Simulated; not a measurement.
# ZnTm, a composed functional: a self-consistent calculation at fixed positions

Program: an electronic-structure code (development build), plane waves with its own PAW datasets. The cell is a known structure type with other elements put in, then strained and with its atoms displaced. It was generated, and needn't be a real material.

## Input

Lengths are in Å, energies in eV and positions fractional. Keys for the starting density, mixing and convergence are left out.

```yaml
crystal:
  lattice:
    - [3.545036, -0.008758, -0.018913]
    - [-0.008758, 3.547145, -0.003102]
    - [-0.018913, -0.003102, 3.542162]
  atoms:
    - { symbol: Zn, position: [0.460317, 0.478328, 0.468036] }
    - { symbol: Tm, position: [0.033685, 0.947241, 0.978976] }
kpoints:
  mp_grid: { grid: [5, 5, 5], shift: [0.5, 0.5, 0.5] }
magnetization:
  spin_polarized: false
scf:
  occupations: { method: fermi_dirac }
  lower_state_search: "off"
hamiltonian:
  pseudopotentials: { kind: paw }
  xc: { exchange: { rpw86: 0.44, b88: 0.56 }, correlation: pbe }
basis:
  ecutwfc: 420
```

## Result

- Free energy: -16297.7141 eV per cell, -8148.8571 eV per atom (its zero depends on the PAW datasets)
- Energy extrapolated to zero smearing: -16297.5387 eV per cell
- Valence electrons: 35
- k-points at the start of the run: 63
- Spin: not polarised

Electrons near each atom are the smooth valence density's integral over a sphere (radii in Å: Zn 1.40, Tm 1.40). The spheres may overlap, only waves up to 11 Å⁻¹ are summed, and the values aren't ionic charges.

| Atom | Electrons |
|---|---|
| Zn 1 | 11.29 |
| Tm 2 | 20.94 |

Long-wave Fourier components of the smooth valence density, as its integral over the cell times exp(-iG·r), in electrons:

| h k l | d, Å | Re | Im |
|---|---|---|---|
| 0 1 0 | 3.547 | 7.12 | 4.36 |
| 1 0 0 | 3.545 | 7.87 | -5.91 |
| 0 0 1 | 3.542 | 8.00 | 0.42 |
| 1 0 -1 | 2.519 | 20.8 | -4.38 |
| 1 -1 0 | 2.514 | 19.5 | -6.42 |
| 0 1 -1 | 2.509 | 21.3 | 2.29 |
| 0 1 1 | 2.504 | 19.7 | 8.77 |
| 1 1 0 | 2.501 | 20.9 | 4.51 |
| 1 0 1 | 2.492 | 20.7 | 2.16 |
| 1 -1 -1 | 2.056 | 2.97 | -6.97 |
| 1 1 -1 | 2.052 | 5.68 | -1.33 |
| 1 -1 1 | 2.044 | 4.87 | -6.77 |
| 1 1 1 | 2.035 | 6.21 | -0.57 |
| 0 2 0 | 1.774 | 13.6 | 7.82 |

This state isn't known to be the ground state.
